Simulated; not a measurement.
# Pt4CaNa, r2SCAN: a self-consistent calculation at fixed positions

Program: an electronic-structure code (development build), plane waves with its own PAW datasets. The cell is a crystal's, with a point defect. It was generated, and needn't be a real material.

## Input

Lengths are in Å, energies in eV and positions fractional. Keys for the starting density, mixing and convergence are left out.

```yaml
crystal:
  lattice:
    - [-0.001181, 3.789844, 3.788968]
    - [3.789259, 0.000356, 3.787431]
    - [3.789705, 3.788753, -9.0e-05]
  atoms:
    - { symbol: Pt, position: [0.519026, 0.495766, 0.493007] }
    - { symbol: Pt, position: [0.99909, 0.506967, 0.492178] }
    - { symbol: Pt, position: [0.52571, 0.494527, 0.968663] }
    - { symbol: Pt, position: [0.507373, 0.982931, 0.513493] }
    - { symbol: Ca, position: [0.133617, 0.111818, 0.130908] }
    - { symbol: Na, position: [0.847627, 0.883931, 0.883629] }
kpoints:
  mp_grid: { grid: [4, 4, 4], shift: [0.0, 0.0, 0.0] }
magnetization:
  spin_polarized: false
scf:
  occupations: { method: fermi_dirac }
  lower_state_search: "off"
hamiltonian:
  pseudopotentials: { kind: paw }
  xc: r2scan
basis:
  ecutwfc: 500
```

## Result

- Free energy: -53461.7418 eV per cell, -8910.2903 eV per atom (its zero depends on the PAW datasets)
- Energy extrapolated to zero smearing: -53461.7001 eV per cell
- Valence electrons: 91
- k-points at the start of the run: 36
- Spin: not polarised

Electrons near each atom are the smooth valence density's integral over a sphere (radii in Å: Pt 1.40, Ca 1.40, Na 1.40). The spheres may overlap, only waves up to 11 Å⁻¹ are summed, and the values aren't ionic charges.

| Atom | Electrons |
|---|---|
| Pt 1 | 17.15 |
| Pt 2 | 17.15 |
| Pt 3 | 17.18 |
| Pt 4 | 17.16 |
| Ca 5 | 8.47 |
| Na 6 | 8.40 |

Long-wave Fourier components of the smooth valence density, as its integral over the cell times exp(-iG·r), in electrons:

| h k l | d, Å | Re | Im |
|---|---|---|---|
| 1 0 0 | 4.377 | -18.6 | 5.48 |
| 0 0 1 | 4.375 | -17.7 | 2.37 |
| 1 1 1 | 4.375 | 17.3 | 1.42 |
| 0 1 0 | 4.374 | -17.0 | 1.63 |
| 0 1 1 | 3.790 | 1.42 | -1.70 |
| 1 0 1 | 3.789 | -1.57 | -3.26 |
| 1 1 0 | 3.788 | -0.78 | -2.58 |
| 1 0 -1 | 2.680 | 11.5 | 3.98 |
| 1 -1 0 | 2.680 | 10.8 | -1.54 |
| 2 1 1 | 2.679 | -11.1 | -1.06 |
| 1 1 2 | 2.679 | -11.5 | 3.18 |
| 1 2 1 | 2.679 | -11.2 | -0.51 |
| 0 1 -1 | 2.679 | 11.4 | -0.74 |
| 1 -1 -1 | 2.286 | 23.8 | -2.20 |

This state isn't known to be the ground state.
